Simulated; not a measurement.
# Ge4Co2, a composed functional: a self-consistent calculation at fixed positions

Program: an electronic-structure code (development build), plane waves with its own PAW datasets. The cell is a crystal's, with a point defect. It was generated, and needn't be a real material.

## Input

Lengths are in Å, energies in eV and positions fractional. Keys for the starting density, mixing and convergence are left out.

```yaml
crystal:
  lattice:
    - [5.069883, 0.089171, -0.00402]
    - [0.100687, 5.783644, -0.069075]
    - [-0.002185, -0.033259, 2.703651]
  atoms:
    - { symbol: Ge, position: [0.994081, 0.017232, 0.039353] }
    - { symbol: Co, position: [0.498862, 0.4983, 0.477765] }
    - { symbol: Co, position: [0.173681, 0.362251, 0.987327] }
    - { symbol: Ge, position: [0.816698, 0.642944, 0.000402] }
    - { symbol: Ge, position: [0.65754, 0.149033, 0.504279] }
    - { symbol: Ge, position: [0.317668, 0.883114, 0.48798] }
kpoints:
  mp_grid: { grid: [4, 3, 7], shift: [0.0, 0.5, 0.5] }
magnetization:
  spin_polarized: false
scf:
  occupations: { method: cold, width: 0.0571 }
  lower_state_search: "off"
hamiltonian:
  pseudopotentials: { kind: paw }
  xc: { exchange: { rpbe: 0.15, pbe: 0.85 }, correlation: lda }
basis:
  ecutwfc: 420
```

## Result

- Free energy: -27630.4372 eV per cell, -4605.0729 eV per atom (its zero depends on the PAW datasets)
- Energy extrapolated to zero smearing: -27630.4367 eV per cell
- Valence electrons: 90
- k-points at the start of the run: 43
- Spin: not polarised

Electrons near each atom are the smooth valence density's integral over a sphere (radii in Å: Ge 1.40, Co 1.39). The spheres may overlap, only waves up to 11 Å⁻¹ are summed, and the values aren't ionic charges.

| Atom | Electrons |
|---|---|
| Ge 1 | 14.10 |
| Co 2 | 17.42 |
| Co 3 | 16.94 |
| Ge 4 | 13.37 |
| Ge 5 | 13.69 |
| Ge 6 | 13.62 |

Long-wave Fourier components of the smooth valence density, as its integral over the cell times exp(-iG·r), in electrons:

| h k l | d, Å | Re | Im |
|---|---|---|---|
| 0 1 0 | 5.780 | -4.52 | -5.33 |
| 1 0 0 | 5.068 | -2.81 | -3.04 |
| 1 1 0 | 3.878 | 7.91 | -0.31 |
| 1 -1 0 | 3.746 | 14.2 | 1.07 |
| 0 2 0 | 2.890 | 15.8 | 1.63 |
| 0 0 1 | 2.703 | -0.22 | -3.46 |
| 1 2 0 | 2.549 | 29.4 | -2.24 |
| 2 0 0 | 2.534 | -1.42 | -3.65 |
| 1 -2 0 | 2.473 | -35.7 | -3.45 |
| 0 1 -1 | 2.472 | -5.67 | 0.00 |
| 0 1 1 | 2.426 | -3.51 | -2.85 |
| 1 0 -1 | 2.386 | 35.6 | -1.15 |
| 1 0 1 | 2.384 | 35.8 | -1.15 |
| 2 1 0 | 2.351 | -23.1 | 1.04 |

This state isn't known to be the ground state.
